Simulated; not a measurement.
# Mg2Mo2N4, PBE: a self-consistent calculation at fixed positions

Program: an electronic-structure code (development build), plane waves with its own PAW datasets. The cell matches entry 7208132 of the Crystallography Open Database, at 0.970 times its volume per atom.

## Input

Lengths are in Å, energies in eV and positions fractional. Keys for the starting density, mixing and convergence are left out.

```yaml
crystal:
  lattice:
    - [2.881707, 0.0, 0.0]
    - [-1.440849, 2.495636, 0.0]
    - [0.0, 0.0, 10.444807]
  atoms:
    - { symbol: Mg, position: [0.0, 0.0, 0.0] }
    - { symbol: Mg, position: [0.0, 0.0, 0.5] }
    - { symbol: Mo, position: [0.33333, 0.66667, 0.75] }
    - { symbol: Mo, position: [0.66666, 0.33333, 0.25] }
    - { symbol: "N", position: [0.33333, 0.66667, 0.1384] }
    - { symbol: "N", position: [0.66666, 0.33333, 0.6384] }
    - { symbol: "N", position: [0.33333, 0.66667, 0.3616] }
    - { symbol: "N", position: [0.66667, 0.33334, 0.8616] }
kpoints:
  mp_grid: { grid: [7, 7, 2], shift: [0.0, 0.0, 0.0] }
magnetization:
  spin_polarized: false
scf:
  occupations: { method: fermi_dirac }
  lower_state_search: "off"
hamiltonian:
  pseudopotentials: { kind: paw }
  xc: pbe
basis:
  ecutwfc: 420
```

## Result

- Free energy: -15301.6149 eV per cell, -1912.7019 eV per atom (its zero depends on the PAW datasets)
- Energy extrapolated to zero smearing: -15301.6107 eV per cell
- Valence electrons: 68
- k-points at the start of the run: 16
- Spin: not polarised

Electrons near each atom are the smooth valence density's integral over a sphere (radii in Å: Mg 1.40, Mo 1.40, N 1.02). The spheres may overlap, only waves up to 11 Å⁻¹ are summed, and the values aren't ionic charges.

| Atom | Electrons |
|---|---|
| Mg 1 | 9.59 |
| Mg 2 | 9.59 |
| Mo 3 | 13.71 |
| Mo 4 | 13.71 |
| N 5 | 5.17 |
| N 6 | 5.17 |
| N 7 | 5.17 |
| N 8 | 5.17 |

Long-wave Fourier components of the smooth valence density, as its integral over the cell times exp(-iG·r), in electrons:

| h k l | d, Å | Re | Im |
|---|---|---|---|
| 0 0 2 | 5.222 | -8.10 | 0.00 |
| 0 0 4 | 2.611 | 14.9 | 0.00 |
| 0 1 0 | 2.496 | 1.03 | 0.00 |
| 1 0 0 | 2.496 | 1.03 | 0.00 |
| 1 -1 0 | 2.496 | 1.03 | 0.00 |
| 0 1 1 | 2.427 | -2.91 | 0.00 |
| 0 1 -1 | 2.427 | 2.91 | 0.00 |
| 1 0 1 | 2.427 | 2.91 | 0.00 |
| 1 0 -1 | 2.427 | -2.91 | 0.00 |
| 1 -1 1 | 2.427 | -2.91 | 0.00 |
| 1 -1 -1 | 2.427 | 2.91 | 0.00 |
| 0 1 2 | 2.252 | 18.4 | 0.00 |
| 0 1 -2 | 2.252 | 18.4 | 0.00 |
| 1 0 2 | 2.252 | 18.4 | 0.00 |

This state isn't known to be the ground state.
